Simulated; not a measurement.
# DySi2Pt2, PBE: a self-consistent calculation at fixed positions

Program: an electronic-structure code (development build), plane waves with its own PAW datasets. The cell is a known structure type with other elements put in, then strained and with its atoms displaced. It was generated, and needn't be a real material.

## Input

Lengths are in Å, energies in eV and positions fractional. Keys for the starting density, mixing and convergence are left out.

```yaml
crystal:
  lattice:
    - [0.047284, 4.049364, 0.075257]
    - [4.020202, 0.047284, 0.12606]
    - [1.885076, 1.95957, -4.799842]
  atoms:
    - { symbol: Dy, position: [0.964202, 0.978952, 0.02261] }
    - { symbol: Si, position: [0.423863, 0.413946, 0.24856] }
    - { symbol: Si, position: [0.637019, 0.647674, 0.758013] }
    - { symbol: Pt, position: [0.773729, 0.324249, 0.462501] }
    - { symbol: Pt, position: [0.322481, 0.76721, 0.502636] }
kpoints:
  mp_grid: { grid: [5, 5, 4], shift: [0.0, 0.0, 0.0] }
magnetization:
  spin_polarized: false
scf:
  occupations: { method: fermi_dirac }
  lower_state_search: "off"
hamiltonian:
  pseudopotentials: { kind: paw }
  xc: pbe
basis:
  ecutwfc: 420
```

## Result

- Free energy: -36922.0194 eV per cell, -7384.4039 eV per atom (its zero depends on the PAW datasets)
- Energy extrapolated to zero smearing: -36921.6353 eV per cell
- Valence electrons: 64
- k-points at the start of the run: 51
- Spin: not polarised

Electrons near each atom are the smooth valence density's integral over a sphere (radii in Å: Dy 1.40, Si 1.40, Pt 1.40). The spheres may overlap, only waves up to 11 Å⁻¹ are summed, and the values aren't ionic charges.

| Atom | Electrons |
|---|---|
| Dy 1 | 18.04 |
| Si 2 | 4.62 |
| Si 3 | 4.21 |
| Pt 4 | 17.61 |
| Pt 5 | 17.59 |

Long-wave Fourier components of the smooth valence density, as its integral over the cell times exp(-iG·r), in electrons:

| h k l | d, Å | Re | Im |
|---|---|---|---|
| 0 0 1 | 4.891 | -12.6 | -5.54 |
| 0 1 0 | 3.796 | 7.39 | 3.82 |
| 1 0 0 | 3.787 | 7.66 | 5.06 |
| 1 0 1 | 3.693 | 19.2 | 0.35 |
| 0 1 1 | 3.636 | 13.4 | 0.15 |
| 1 1 1 | 2.881 | -4.71 | 11.5 |
| 1 -1 0 | 2.819 | -5.51 | 1.42 |
| 0 1 -1 | 2.610 | 17.0 | 0.73 |
| 1 0 -1 | 2.584 | 11.7 | 3.72 |
| 1 1 0 | 2.561 | 25.9 | -6.38 |
| 1 0 2 | 2.496 | 4.63 | -0.25 |
| 1 -1 1 | 2.462 | 26.3 | 0.94 |
| 0 1 2 | 2.458 | 12.6 | -1.87 |
| 0 0 2 | 2.446 | 25.5 | 0.70 |

This state isn't known to be the ground state.
